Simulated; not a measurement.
# Ti2O6BaSm, RPBE: a self-consistent calculation at fixed positions

Program: an electronic-structure code (development build), plane waves with its own PAW datasets. The cell is a known structure type with other elements put in, at an estimated volume. It was generated, and needn't be a real material.

## Input

Lengths are in Å, energies in eV and positions fractional. Keys for the starting density, mixing and convergence are left out.

```yaml
crystal:
  lattice:
    - [3.91210759, 0.0, 0.0]
    - [0.0, 3.91210759, 0.0]
    - [0.0, 0.0, 7.63922898]
  atoms:
    - { symbol: Ti, position: [0.5, 0.5, 0.25] }
    - { symbol: Ti, position: [0.5, 0.5, 0.75] }
    - { symbol: O, position: [0.5, 0.0, 0.2217] }
    - { symbol: O, position: [0.0, 0.5, 0.2217] }
    - { symbol: O, position: [0.5, 0.0, 0.7783] }
    - { symbol: O, position: [0.0, 0.5, 0.7783] }
    - { symbol: Ba, position: [0.0, 0.0, 0.0] }
    - { symbol: Sm, position: [0.0, 0.0, 0.5] }
    - { symbol: O, position: [0.5, 0.5, 0.0] }
    - { symbol: O, position: [0.5, 0.5, 0.5] }
kpoints:
  mp_grid: { grid: [5, 5, 3], shift: [0.5, 0.5, 0.5] }
magnetization:
  spin_polarized: false
scf:
  occupations: { method: methfessel_paxton, width: 0.0208 }
  lower_state_search: "off"
hamiltonian:
  pseudopotentials: { kind: paw }
  xc: rpbe
basis:
  ecutwfc: 420
```

## Result

- Free energy: -22645.9234 eV per cell, -2264.5923 eV per atom (its zero depends on the PAW datasets)
- Energy extrapolated to zero smearing: -22645.9231 eV per cell
- Valence electrons: 86
- k-points at the start of the run: 12
- Spin: not polarised

Electrons near each atom are the smooth valence density's integral over a sphere (radii in Å: Ti 1.40, O 0.95, Ba 1.40, Sm 1.40). The spheres may overlap, only waves up to 11 Å⁻¹ are summed, and the values aren't ionic charges.

| Atom | Electrons |
|---|---|
| Ti 1 | 12.19 |
| Ti 2 | 12.19 |
| O 3 | 5.75 |
| O 4 | 5.75 |
| O 5 | 5.75 |
| O 6 | 5.75 |
| Ba 7 | 7.63 |
| Sm 8 | 13.64 |
| O 9 | 5.80 |
| O 10 | 5.78 |

Long-wave Fourier components of the smooth valence density, as its integral over the cell times exp(-iG·r), in electrons:

| h k l | d, Å | Re | Im |
|---|---|---|---|
| 0 0 1 | 7.639 | -1.64 | 0.00 |
| 0 1 0 | 3.912 | -11.4 | 0.00 |
| 1 0 0 | 3.912 | -11.4 | 0.00 |
| 0 0 2 | 3.820 | -10.2 | 0.00 |
| 0 1 1 | 3.482 | -5.44 | 0.00 |
| 0 1 -1 | 3.482 | -5.44 | 0.00 |
| 1 0 1 | 3.482 | -5.44 | 0.00 |
| 1 0 -1 | 3.482 | -5.44 | 0.00 |
| 1 1 0 | 2.766 | 15.9 | 0.00 |
| 1 -1 0 | 2.766 | 15.9 | 0.00 |
| 0 1 2 | 2.733 | 15.7 | 0.00 |
| 0 1 -2 | 2.733 | 15.7 | 0.00 |
| 1 0 2 | 2.733 | 15.7 | 0.00 |
| 1 0 -2 | 2.733 | 15.7 | 0.00 |

A later search on this cell and these settings reached a state 2.9 meV per atom lower, so the state above isn't the ground state.
